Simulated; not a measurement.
# Ti2Ga2Ni4, r2SCAN +U with spin-orbit coupling: a self-consistent calculation at fixed positions

Program: an electronic-structure code (development build), plane waves with its own PAW datasets. The cell is a known structure type with other elements put in, at an estimated volume. It was generated, and needn't be a real material.

## Input

Lengths are in Å, energies in eV and positions fractional. Keys for the starting density, mixing and convergence are left out.

```yaml
crystal:
  lattice:
    - [3.0152, 6.0304, 3.0152]
    - [3.0152, 0.0, 3.0152]
    - [-3.0152, 0.0, 3.0152]
  atoms:
    - { symbol: Ti, position: [0.0, 0.5, 0.5], spin: 1, spin_axis: [0.40825, 0.8165, 0.40825] }
    - { symbol: Ti, position: [0.5, 0.5, 0.0], spin: 1, spin_axis: [0.40825, 0.8165, 0.40825] }
    - { symbol: Ga, position: [0.0, 0.0, 0.0] }
    - { symbol: Ga, position: [0.5, 0.0, 0.5] }
    - { symbol: Ni, position: [0.25, 0.25, 0.0], spin: 2, spin_axis: [0.40825, 0.8165, 0.40825] }
    - { symbol: Ni, position: [0.75, 0.25, 0.5], spin: 2, spin_axis: [0.40825, 0.8165, 0.40825] }
    - { symbol: Ni, position: [0.25, 0.75, 0.5], spin: 2, spin_axis: [0.40825, 0.8165, 0.40825] }
    - { symbol: Ni, position: [0.75, 0.75, 0.0], spin: 2, spin_axis: [0.40825, 0.8165, 0.40825] }
kpoints:
  mp_grid: { grid: [3, 5, 4], shift: [0.0, 0.5, 0.5] }
magnetization:
  noncollinear: true
  spin_orbit: true
scf:
  occupations: { method: gaussian, width: 0.1777 }
hamiltonian:
  pseudopotentials: { kind: paw_fr }
  xc: r2scan
  hubbard:
    projectors: all-electron-ortho-atomic
    sites: [{ species: Ti, l: d, u_eff: 2.02 }]
basis:
  ecutwfc: 500
```

## Result

- Free energy: -35957.8872 eV per cell, -4494.7359 eV per atom (its zero depends on the PAW datasets)
- Energy extrapolated to zero smearing: -35957.8362 eV per cell
- Valence electrons: 122
- k-points at the start of the run: 16
- Spin: spinor wavefunctions
- Total spin moment of the cell: about (0.5, 1.1, 0.5) μB

Electrons near each atom are the smooth valence density's integral over a sphere (radii in Å: Ti 1.40, Ga 1.40, Ni 1.38). The spheres may overlap, only waves up to 11 Å⁻¹ are summed, and the values aren't ionic charges. The spin moments are the program's own, under a smooth weight round each atom that overlaps its neighbours', so an atom can show some of a neighbour's spin and they needn't add up to the total.

| Atom | Electrons | Spin moment (x, y, z), μB |
|---|---|---|
| Ti 1 | 10.90 | 0.16, 0.33, 0.16 |
| Ti 2 | 10.90 | 0.16, 0.33, 0.16 |
| Ga 3 | 12.32 | 0.00, 0.00, 0.00 |
| Ga 4 | 12.32 | 0.00, 0.00, 0.00 |
| Ni 5 | 17.78 | 0.03, 0.06, 0.03 |
| Ni 6 | 17.78 | 0.03, 0.06, 0.03 |
| Ni 7 | 17.78 | 0.03, 0.06, 0.03 |
| Ni 8 | 17.78 | 0.03, 0.06, 0.03 |

Eigenvalues of the Hubbard occupation matrices (spin and orbital together):

- Ti 1 3d: 0.15 0.15 0.17 0.17 0.27 0.28 0.28 0.43 0.45 0.46
- Ti 2 3d: 0.15 0.15 0.17 0.17 0.27 0.28 0.28 0.43 0.45 0.46

Long-wave Fourier components of the smooth valence density, as its integral over the cell times exp(-iG·r), in electrons:

| h k l | d, Å | Re | Im |
|---|---|---|---|
| 0 1 0 | 3.482 | 3.52 | 0.00 |
| 1 0 1 | 3.482 | 3.52 | 0.00 |
| 1 0 -1 | 3.482 | 3.52 | 0.00 |
| 2 1 0 | 3.482 | 3.52 | 0.00 |
| 1 1 1 | 3.015 | -22.0 | 0.00 |
| 1 1 -1 | 3.015 | -22.0 | 0.00 |
| 2 0 0 | 3.015 | -22.0 | 0.00 |
| 2 2 0 | 2.132 | 68.9 | 0.00 |
| 0 0 2 | 2.132 | 68.9 | 0.00 |
| 1 -1 1 | 2.132 | 68.9 | 0.00 |
| 1 -1 -1 | 2.132 | 68.9 | 0.00 |
| 3 1 1 | 2.132 | 68.9 | 0.00 |
| 3 1 -1 | 2.132 | 68.9 | 0.00 |
| 1 2 -1 | 1.818 | 4.44 | 0.00 |

This state isn't known to be the ground state.
